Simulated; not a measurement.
# Lu2Si2Cr, PBE with spin-orbit coupling: a self-consistent calculation at fixed positions

Program: an electronic-structure code (development build), plane waves with its own PAW datasets. The cell is a known structure type with other elements put in, then strained and with its atoms displaced. It was generated, and needn't be a real material.

## Input

Lengths are in Å, energies in eV and positions fractional. Keys for the starting density, mixing and convergence are left out.

```yaml
crystal:
  lattice:
    - [0.030142, -0.025977, 3.907246]
    - [4.169116, -2.940277, 2.003705]
    - [4.040515, 2.793927, -1.940302]
  atoms:
    - { symbol: Lu, position: [0.371852, 0.767657, 0.631452] }
    - { symbol: Lu, position: [0.43629, 0.328839, 0.303044] }
    - { symbol: Si, position: [0.773401, 0.775576, 0.269815] }
    - { symbol: Si, position: [0.162628, 0.340371, 0.731125] }
    - { symbol: Cr, position: [0.878089, 0.009499, 0.97216] }
kpoints:
  mp_grid: { grid: [6, 4, 4], shift: [0.0, 0.0, 0.0] }
magnetization:
  noncollinear: true
  spin_orbit: true
scf:
  occupations: { method: cold, width: 0.1296 }
hamiltonian:
  pseudopotentials: { kind: paw_fr }
  xc: pbe
basis:
  ecutwfc: 420
```

## Result

- Free energy: -34149.0110 eV per cell, -6829.8022 eV per atom (its zero depends on the PAW datasets)
- Energy extrapolated to zero smearing: -34149.0110 eV per cell
- Valence electrons: 72
- k-points at the start of the run: 52
- Spin: spinor wavefunctions, with every site's spin moment under 0.01 μB

Electrons near each atom are the smooth valence density's integral over a sphere (radii in Å: Lu 1.40, Si 1.40, Cr 1.40). The spheres may overlap, only waves up to 11 Å⁻¹ are summed, and the values aren't ionic charges.

| Atom | Electrons |
|---|---|
| Lu 1 | 23.14 |
| Lu 2 | 23.00 |
| Si 3 | 3.92 |
| Si 4 | 3.56 |
| Cr 5 | 13.55 |

Long-wave Fourier components of the smooth valence density, as its integral over the cell times exp(-iG·r), in electrons:

| h k l | d, Å | Re | Im |
|---|---|---|---|
| 0 1 0 | 4.763 | 3.20 | 2.08 |
| 0 0 1 | 4.609 | -10.1 | -2.36 |
| 0 1 1 | 4.103 | -14.7 | 2.58 |
| 1 1 0 | 3.548 | 18.5 | 11.7 |
| 1 0 -1 | 3.507 | 16.9 | 10.1 |
| 1 1 -1 | 3.243 | -27.0 | 1.79 |
| 1 0 0 | 3.204 | -20.8 | -12.8 |
| 0 1 -1 | 2.853 | 34.4 | -16.7 |
| 1 2 0 | 2.585 | 32.6 | 4.95 |
| 1 -1 -1 | 2.534 | 27.2 | 22.4 |
| 1 1 1 | 2.517 | 21.4 | 15.0 |
| 1 0 -2 | 2.505 | 26.4 | 7.05 |
| 0 2 1 | 2.501 | 30.3 | -8.84 |
| 0 1 2 | 2.433 | 35.8 | 5.30 |

A later search on this cell and these settings reached a state 41 meV per atom lower, so the state above isn't the ground state.
